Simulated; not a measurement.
# ReBr5K2, r2SCAN: a self-consistent calculation at fixed positions

Program: an electronic-structure code (development build), plane waves with its own PAW datasets. The cell is a crystal's, with a point defect. It was generated, and needn't be a real material.

## Input

Lengths are in Å, energies in eV and positions fractional. Keys for the starting density, mixing and convergence are left out.

```yaml
crystal:
  lattice:
    - [0.028777, 5.366059, 5.443009]
    - [5.316806, 0.041117, 5.430669]
    - [5.37158, 5.408494, -0.013658]
  atoms:
    - { symbol: Re, position: [0.022377, 0.000362, 0.981379] }
    - { symbol: Br, position: [0.773532, 0.217565, 0.212025] }
    - { symbol: Br, position: [0.225605, 0.762781, 0.262596] }
    - { symbol: Br, position: [0.76186, 0.268356, 0.758264] }
    - { symbol: Br, position: [0.251145, 0.18969, 0.778587] }
    - { symbol: Br, position: [0.768495, 0.740197, 0.253906] }
    - { symbol: K, position: [0.244497, 0.253144, 0.221603] }
    - { symbol: K, position: [0.717853, 0.76562, 0.745837] }
kpoints:
  mp_grid: { grid: [3, 3, 3], shift: [0.0, 0.5, 0.0] }
magnetization:
  spin_polarized: false
scf:
  occupations: { method: gaussian, width: 0.1101 }
  lower_state_search: "off"
hamiltonian:
  pseudopotentials: { kind: paw }
  xc: r2scan
total_charge: 1
basis:
  ecutwfc: 500
```

## Result

- Free energy: -27938.7159 eV per cell, -3492.3395 eV per atom (its zero depends on the PAW datasets)
- Energy extrapolated to zero smearing: -27938.6614 eV per cell
- Valence electrons: 67
- k-points at the start of the run: 14
- Spin: not polarised

Electrons near each atom are the smooth valence density's integral over a sphere (radii in Å: Re 1.40, Br 1.40, K 1.40). The spheres may overlap, only waves up to 11 Å⁻¹ are summed, and the values aren't ionic charges.

| Atom | Electrons |
|---|---|
| Re 1 | 13.40 |
| Br 2 | 6.11 |
| Br 3 | 6.03 |
| Br 4 | 6.04 |
| Br 5 | 6.21 |
| Br 6 | 6.00 |
| K 7 | 7.76 |
| K 8 | 7.76 |

Long-wave Fourier components of the smooth valence density, as its integral over the cell times exp(-iG·r), in electrons:

| h k l | d, Å | Re | Im |
|---|---|---|---|
| 0 0 1 | 6.255 | 15.8 | -4.35 |
| 1 1 1 | 6.234 | 16.7 | -5.93 |
| 1 0 0 | 6.188 | 14.1 | 4.00 |
| 0 1 0 | 6.169 | 15.9 | -5.16 |
| 1 1 0 | 5.444 | 3.38 | -4.57 |
| 1 0 1 | 5.366 | 3.16 | -4.36 |
| 0 1 1 | 5.329 | 14.2 | -2.06 |
| 0 1 -1 | 3.822 | 10.1 | -5.55 |
| 2 1 1 | 3.821 | 9.41 | 2.96 |
| 1 0 -1 | 3.817 | 17.8 | -0.22 |
| 1 1 2 | 3.811 | 18.1 | 3.02 |
| 1 2 1 | 3.799 | 18.7 | -4.99 |
| 1 -1 0 | 3.752 | 17.4 | -1.04 |
| 1 1 -1 | 3.281 | 5.05 | 0.41 |

This state isn't known to be the ground state.
